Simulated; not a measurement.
# PbDyAu, PBE +U with spin-orbit coupling: a self-consistent calculation at fixed positions

Program: an electronic-structure code (development build), plane waves with its own PAW datasets. The cell matches entry 1510122 of the Crystallography Open Database, at 1.047 times its volume per atom.

## Input

Lengths are in Å, energies in eV and positions fractional. Keys for the starting density, mixing and convergence are left out.

```yaml
crystal:
  lattice:
    - [0.0, 3.41584, 3.41584]
    - [3.41584, 0.0, 3.41584]
    - [3.41584, 3.41584, 0.0]
  atoms:
    - { symbol: Pb, position: [0.0, 0.0, 0.0] }
    - { symbol: Dy, position: [0.5, 0.5, 0.5] }
    - { symbol: Au, position: [0.25, 0.25, 0.25] }
kpoints:
  mp_grid: { grid: [5, 5, 5], shift: [0.0, 0.0, 0.0] }
magnetization:
  noncollinear: true
  spin_orbit: true
scf:
  occupations: { method: fermi_dirac, width: 0.0271 }
hamiltonian:
  pseudopotentials: { kind: paw_fr }
  xc: pbe
  hubbard:
    projectors: all-electron-ortho-atomic
    sites: [{ species: Dy, l: f, u_eff: 4.21 }]
basis:
  ecutwfc: 420
```

## Result

- Free energy: -35747.4378 eV per cell, -11915.8126 eV per atom (its zero depends on the PAW datasets)
- Energy extrapolated to zero smearing: -35747.4345 eV per cell
- Valence electrons: 53
- k-points at the start of the run: 10
- Spin: spinor wavefunctions, with every site's spin moment under 0.01 μB

Electrons near each atom are the smooth valence density's integral over a sphere (radii in Å: Pb 1.40, Dy 1.40, Au 1.40). The spheres may overlap, only waves up to 11 Å⁻¹ are summed, and the values aren't ionic charges.

| Atom | Electrons |
|---|---|
| Pb 1 | 12.15 |
| Dy 2 | 17.95 |
| Au 3 | 17.94 |

Eigenvalues of the Hubbard occupation matrices (spin and orbital together):

- Dy 2 4f: 0.00 0.00 0.00 0.00 0.95 0.95 0.96 0.96 0.99 0.99 0.99 0.99 0.99 0.99

Long-wave Fourier components of the smooth valence density, as its integral over the cell times exp(-iG·r), in electrons:

| h k l | d, Å | Re | Im |
|---|---|---|---|
| 0 0 1 | 3.944 | -5.41 | -14.2 |
| 0 1 0 | 3.944 | -5.41 | -14.2 |
| 1 0 0 | 3.944 | -5.41 | -14.2 |
| 1 1 1 | 3.944 | -5.41 | 14.2 |
| 0 1 1 | 3.416 | 9.33 | 0.00 |
| 1 0 1 | 3.416 | 9.33 | 0.00 |
| 1 1 0 | 3.416 | 9.33 | 0.00 |
| 0 1 -1 | 2.415 | 25.7 | 0.00 |
| 1 0 -1 | 2.415 | 25.7 | 0.00 |
| 1 1 2 | 2.415 | 25.7 | 0.00 |
| 1 2 1 | 2.415 | 25.7 | 0.00 |
| 1 -1 0 | 2.415 | 25.7 | 0.00 |
| 2 1 1 | 2.415 | 25.7 | 0.00 |
| 0 1 2 | 2.060 | -4.63 | 7.29 |

A later search on this cell and these settings reached a lower state, so the state above isn't the ground state. An open f shell has many self-consistent states, and a run often ends in a higher one.
